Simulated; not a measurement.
# Ni, RPBE: a self-consistent calculation at fixed positions

Program: an electronic-structure code (development build), plane waves with its own PAW datasets. The cell is a known structure type with other elements put in, at an estimated volume. It was generated, and needn't be a real material.

## Input

Lengths are in Å, energies in eV and positions fractional. Keys for the starting density, mixing and convergence are left out.

```yaml
crystal:
  lattice:
    - [0.0, 1.772624, 1.772624]
    - [1.772624, 0.0, 1.772624]
    - [1.772624, 1.772624, 0.0]
  atoms:
    - { symbol: Ni, position: [0.0, 0.0, 0.0] }
kpoints:
  mp_grid: { grid: [9, 9, 9], shift: [0.0, 0.0, 0.0] }
magnetization:
  spin_polarized: false
scf:
  occupations: { method: fermi_dirac }
  lower_state_search: "off"
hamiltonian:
  pseudopotentials: { kind: paw }
  xc: rpbe
basis:
  ecutwfc: 420
```

## Result

- Free energy: -5844.7347 eV per cell, -5844.7347 eV per atom (its zero depends on the PAW datasets)
- Energy extrapolated to zero smearing: -5844.6919 eV per cell
- Valence electrons: 18
- k-points at the start of the run: 35
- Spin: not polarised

Electrons near each atom are the smooth valence density's integral over a sphere (radii in Å: Ni 1.38). The spheres may overlap, only waves up to 11 Å⁻¹ are summed, and the values aren't ionic charges.

| Atom | Electrons |
|---|---|
| Ni 1 | 17.91 |

Long-wave Fourier components of the smooth valence density, as its integral over the cell times exp(-iG·r), in electrons:

| h k l | d, Å | Re | Im |
|---|---|---|---|
| 0 1 0 | 2.047 | 10.6 | 0.00 |
| 1 0 0 | 2.047 | 10.6 | 0.00 |
| 1 1 1 | 2.047 | 10.6 | 0.00 |
| 0 0 1 | 2.047 | 10.6 | 0.00 |
| 0 1 1 | 1.773 | 9.38 | 0.00 |
| 1 0 1 | 1.773 | 9.38 | 0.00 |
| 1 1 0 | 1.773 | 9.38 | 0.00 |
| 1 1 2 | 1.253 | 6.06 | 0.00 |
| 1 -1 0 | 1.253 | 6.06 | 0.00 |
| 0 1 -1 | 1.253 | 6.06 | 0.00 |
| 1 0 -1 | 1.253 | 6.06 | 0.00 |
| 1 2 1 | 1.253 | 6.06 | 0.00 |
| 2 1 1 | 1.253 | 6.06 | 0.00 |
| 0 2 1 | 1.069 | 4.49 | 0.00 |

This state isn't known to be the ground state.
